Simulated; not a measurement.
# BeK4As2, PBE: a self-consistent calculation at fixed positions

Program: an electronic-structure code (development build), plane waves with its own PAW datasets. The cell is strained, with displaced atoms. It was generated, and needn't be a real material.

## Input

Lengths are in Å, energies in eV and positions fractional. Keys for the starting density, mixing and convergence are left out.

```yaml
crystal:
  lattice:
    - [2.780871, 4.833559, -0.007444]
    - [-2.760248, 4.821653, 0.010694]
    - [-0.034333, -3.21556, 8.46662]
  atoms:
    - { symbol: Be, position: [0.98702, 0.014043, 0.995295] }
    - { symbol: K, position: [0.378616, 0.369707, 0.134821] }
    - { symbol: K, position: [0.611713, 0.625399, 0.871093] }
    - { symbol: As, position: [0.099919, 0.069345, 0.247019] }
    - { symbol: As, position: [0.92137, 0.913922, 0.756673] }
    - { symbol: K, position: [0.221114, 0.210942, 0.627247] }
    - { symbol: K, position: [0.785358, 0.800947, 0.36857] }
kpoints:
  mp_grid: { grid: [4, 4, 2], shift: [0.0, 0.5, 0.5] }
magnetization:
  spin_polarized: false
scf:
  occupations: { method: fermi_dirac }
  lower_state_search: "off"
hamiltonian:
  pseudopotentials: { kind: paw }
  xc: pbe
basis:
  ecutwfc: 420
```

## Result

- Free energy: -15958.9513 eV per cell, -2279.8502 eV per atom (its zero depends on the PAW datasets)
- Energy extrapolated to zero smearing: -15958.9512 eV per cell
- Valence electrons: 68
- k-points at the start of the run: 16
- Spin: not polarised

Electrons near each atom are the smooth valence density's integral over a sphere (radii in Å: Be 1.31, K 1.40, As 1.40). The spheres may overlap, only waves up to 11 Å⁻¹ are summed, and the values aren't ionic charges.

| Atom | Electrons |
|---|---|
| Be 1 | 2.07 |
| K 2 | 7.85 |
| K 3 | 7.85 |
| As 4 | 14.09 |
| As 5 | 14.15 |
| K 6 | 7.85 |
| K 7 | 7.85 |

Long-wave Fourier components of the smooth valence density, as its integral over the cell times exp(-iG·r), in electrons:

| h k l | d, Å | Re | Im |
|---|---|---|---|
| 0 0 1 | 8.468 | 2.42 | -0.33 |
| 1 1 -1 | 4.742 | 17.9 | -0.99 |
| 1 0 0 | 4.726 | 15.5 | -1.71 |
| 0 1 0 | 4.719 | 18.2 | 0.79 |
| 1 1 0 | 4.514 | 2.42 | 0.51 |
| 1 0 -1 | 4.510 | 3.74 | -0.36 |
| 0 1 -1 | 4.479 | 2.59 | 1.29 |
| 0 0 2 | 4.234 | -25.4 | 0.67 |
| 1 1 -2 | 3.842 | -15.4 | -1.68 |
| 0 1 1 | 3.839 | -15.5 | -0.55 |
| 1 0 1 | 3.827 | -16.1 | 0.82 |
| 1 0 -2 | 3.504 | 2.09 | 0.82 |
| 1 1 1 | 3.501 | 1.34 | 0.27 |
| 0 1 -2 | 3.478 | 1.46 | -1.74 |

This state isn't known to be the ground state.
